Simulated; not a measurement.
# Yb4Cd4Sb6, PBE: a self-consistent calculation at fixed positions

Program: an electronic-structure code (development build), plane waves with its own PAW datasets. The cell is a known structure type with other elements put in, then strained and with its atoms displaced. It was generated, and needn't be a real material.

## Input

Lengths are in Å, energies in eV and positions fractional. Keys for the starting density, mixing and convergence are left out.

```yaml
crystal:
  lattice:
    - [-0.009504, 4.910011, 0.057382]
    - [8.675424, -2.472808, -0.113378]
    - [-0.880192, 2.329255, -9.642209]
  atoms:
    - { symbol: Yb, position: [0.262481, 0.864893, 0.336391] }
    - { symbol: Yb, position: [0.734576, 0.137181, 0.666759] }
    - { symbol: Yb, position: [0.380912, 0.740766, 0.944965] }
    - { symbol: Yb, position: [0.594888, 0.252284, 0.054032] }
    - { symbol: Cd, position: [0.030354, 0.76907, 0.690764] }
    - { symbol: Cd, position: [0.944747, 0.224221, 0.306792] }
    - { symbol: Cd, position: [0.403946, 0.475526, 0.652619] }
    - { symbol: Cd, position: [0.593397, 0.532526, 0.346104] }
    - { symbol: Sb, position: [0.078658, 0.02805, 0.871782] }
    - { symbol: Sb, position: [0.927815, 0.967818, 0.130333] }
    - { symbol: Sb, position: [0.152756, 0.504757, 0.197145] }
    - { symbol: Sb, position: [0.853651, 0.494312, 0.807771] }
    - { symbol: Sb, position: [0.38687, 0.230645, 0.456419] }
    - { symbol: Sb, position: [0.607202, 0.772434, 0.540694] }
kpoints:
  mp_grid: { grid: [4, 2, 2], shift: [0.0, 0.0, 0.5] }
magnetization:
  spin_polarized: false
scf:
  occupations: { method: fermi_dirac }
  lower_state_search: "off"
hamiltonian:
  pseudopotentials: { kind: paw }
  xc: pbe
basis:
  ecutwfc: 420
```

## Result

- Free energy: -127110.8173 eV per cell, -9079.3441 eV per atom (its zero depends on the PAW datasets)
- Energy extrapolated to zero smearing: -127110.6614 eV per cell
- Valence electrons: 266
- k-points at the start of the run: 8
- Spin: not polarised

Electrons near each atom are the smooth valence density's integral over a sphere (radii in Å: Yb 1.40, Cd 1.40, Sb 1.40). The spheres may overlap, only waves up to 11 Å⁻¹ are summed, and the values aren't ionic charges.

| Atom | Electrons |
|---|---|
| Yb 1 | 21.96 |
| Yb 2 | 21.95 |
| Yb 3 | 21.93 |
| Yb 4 | 21.93 |
| Cd 5 | 18.86 |
| Cd 6 | 18.87 |
| Cd 7 | 18.80 |
| Cd 8 | 18.82 |
| Sb 9 | 13.26 |
| Sb 10 | 13.26 |
| Sb 11 | 13.21 |
| Sb 12 | 13.22 |
| Sb 13 | 13.24 |
| Sb 14 | 13.26 |

Long-wave Fourier components of the smooth valence density, as its integral over the cell times exp(-iG·r), in electrons:

| h k l | d, Å | Re | Im |
|---|---|---|---|
| 0 0 1 | 9.677 | -13.8 | -0.35 |
| 0 1 0 | 8.643 | -0.81 | 1.06 |
| 0 1 -1 | 6.721 | 25.2 | 0.12 |
| 0 1 1 | 6.203 | -8.82 | -1.92 |
| 0 0 2 | 4.838 | -24.2 | 1.07 |
| 1 0 0 | 4.630 | -13.4 | -1.19 |
| 1 -1 0 | 4.596 | -9.16 | -1.08 |
| 1 -1 1 | 4.593 | -17.3 | -2.82 |
| 1 0 1 | 4.533 | -2.95 | -1.29 |
| 0 1 -2 | 4.375 | 31.2 | 0.53 |
| 0 2 0 | 4.321 | -23.0 | -3.37 |
| 0 1 2 | 4.084 | -5.23 | 0.44 |
| 0 2 -1 | 4.070 | -16.0 | -0.49 |
| 1 0 -1 | 3.892 | 26.7 | -3.23 |

This state isn't known to be the ground state.
